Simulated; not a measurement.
# VO, a composed functional: a self-consistent calculation at fixed positions

Program: an electronic-structure code (development build), plane waves with its own PAW datasets. The cell is a known structure type with other elements put in, at an estimated volume. It was generated, and needn't be a real material.

## Input

Lengths are in Å, energies in eV and positions fractional. Keys for the starting density, mixing and convergence are left out.

```yaml
crystal:
  lattice:
    - [0.0, 2.21086, 2.21086]
    - [2.21086, 0.0, 2.21086]
    - [2.21086, 2.21086, 0.0]
  atoms:
    - { symbol: V, position: [0.0, 0.0, 0.0], spin: 2.0 }
    - { symbol: O, position: [0.5, 0.5, 0.5] }
kpoints:
  mp_grid: { grid: [7, 7, 7], shift: [0, 0, 0] }
magnetization:
  spin_polarized: true
scf:
  occupations: { method: fermi_dirac }
hamiltonian:
  pseudopotentials: { kind: paw }
  xc: { exchange: pbe, correlation: pbe, exx: { coeff: 0.177 } }
basis:
  ecutwfc: 420
```

## Result

- Free energy: -3480.3154 eV per cell, -1740.1577 eV per atom (its zero depends on the PAW datasets)
- Energy extrapolated to zero smearing: -3480.3153 eV per cell
- Valence electrons: 19
- k-points at the start of the run: 20
- Spin: collinear
- Total spin moment of the cell: about 3.0 μB

Electrons near each atom are the smooth valence density's integral over a sphere (radii in Å: V 1.40, O 0.95). The spheres may overlap, only waves up to 11 Å⁻¹ are summed, and the values aren't ionic charges. The spin moments are the program's own, from other spheres that don't overlap.

| Atom | Electrons | Spin moment, μB |
|---|---|---|
| V 1 | 12.17 | 2.33 |
| O 2 | 5.74 | 0.08 |

Long-wave Fourier components of the smooth valence density, as its integral over the cell times exp(-iG·r), in electrons:

| h k l | d, Å | Re | Im |
|---|---|---|---|
| 0 0 1 | 2.553 | 3.46 | 0.00 |
| 0 1 0 | 2.553 | 3.46 | 0.00 |
| 1 0 0 | 2.553 | 3.46 | 0.00 |
| 1 1 1 | 2.553 | 3.46 | 0.00 |
| 0 1 1 | 2.211 | 9.95 | 0.00 |
| 1 0 1 | 2.211 | 9.95 | 0.00 |
| 1 1 0 | 2.211 | 9.95 | 0.00 |
| 0 1 -1 | 1.563 | 6.08 | 0.00 |
| 1 0 -1 | 1.563 | 6.08 | 0.00 |
| 1 1 2 | 1.563 | 6.08 | 0.00 |
| 1 2 1 | 1.563 | 6.08 | 0.00 |
| 1 -1 0 | 1.563 | 6.08 | 0.00 |
| 2 1 1 | 1.563 | 6.08 | 0.00 |
| 0 1 2 | 1.333 | 1.65 | 0.00 |

This state isn't known to be the ground state.
